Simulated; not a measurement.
# S2Rh2Cu2, HSE06: a self-consistent calculation at fixed positions

Program: an electronic-structure code (development build), plane waves with its own PAW datasets. The cell is a known structure type with other elements put in, at an estimated volume. It was generated, and needn't be a real material.

## Input

Lengths are in Å, energies in eV and positions fractional. Keys for the starting density, mixing and convergence are left out.

```yaml
crystal:
  lattice:
    - [1.9508295, 3.20012875, 0.0]
    - [1.9508295, -3.20012875, 0.0]
    - [0.0, 0.0, -7.67838756]
  atoms:
    - { symbol: S, position: [0.8, 0.2, 0.75] }
    - { symbol: S, position: [0.2, 0.8, 0.25] }
    - { symbol: Rh, position: [0.0, 0.0, 0.0], spin: 1.0 }
    - { symbol: Rh, position: [0.0, 0.0, 0.5], spin: 1.0 }
    - { symbol: Cu, position: [0.46, 0.54, 0.75], spin: 1.0 }
    - { symbol: Cu, position: [0.54, 0.46, 0.25], spin: 1.0 }
kpoints:
  mp_grid: { grid: [5, 5, 3], shift: [0, 0, 0] }
magnetization:
  spin_polarized: true
scf:
  occupations: { method: gaussian, width: 0.0294 }
hamiltonian:
  pseudopotentials: { kind: paw }
  xc: hse06
basis:
  ecutwfc: 420
```

## Result

- Free energy: -27862.0426 eV per cell, -4643.6738 eV per atom (its zero depends on the PAW datasets)
- Energy extrapolated to zero smearing: -27862.0423 eV per cell
- Valence electrons: 84
- k-points at the start of the run: 18
- Spin: collinear
- Total spin moment of the cell: about 3.6 μB

Electrons near each atom are the smooth valence density's integral over a sphere (radii in Å: S 1.32, Rh 1.40, Cu 1.40). The spheres may overlap, only waves up to 11 Å⁻¹ are summed, and the values aren't ionic charges. The spin moments are the program's own, from other spheres that don't overlap.

| Atom | Electrons | Spin moment, μB |
|---|---|---|
| S 1 | 5.79 | 0.14 |
| S 2 | 5.79 | 0.14 |
| Rh 3 | 16.14 | 1.23 |
| Rh 4 | 16.14 | 1.23 |
| Cu 5 | 19.07 | 0.17 |
| Cu 6 | 19.07 | 0.17 |

Long-wave Fourier components of the smooth valence density, as its integral over the cell times exp(-iG·r), in electrons:

| h k l | d, Å | Re | Im |
|---|---|---|---|
| 0 0 2 | 3.839 | -13.9 | 0.00 |
| 0 1 0 | 3.331 | -4.55 | 0.00 |
| 1 0 0 | 3.331 | -4.55 | 0.00 |
| 1 -1 0 | 3.200 | 44.3 | 0.00 |
| 0 1 1 | 3.056 | -2.17 | 0.00 |
| 0 1 -1 | 3.056 | 2.17 | 0.00 |
| 1 0 1 | 3.056 | 2.17 | 0.00 |
| 1 0 -1 | 3.056 | -2.17 | 0.00 |
| 1 -1 1 | 2.954 | -16.9 | 0.00 |
| 1 -1 -1 | 2.954 | 16.9 | 0.00 |
| 0 1 2 | 2.516 | 42.8 | 0.00 |
| 0 1 -2 | 2.516 | 42.8 | 0.00 |
| 1 0 2 | 2.516 | 42.8 | 0.00 |
| 1 0 -2 | 2.516 | 42.8 | 0.00 |

This state isn't known to be the ground state.
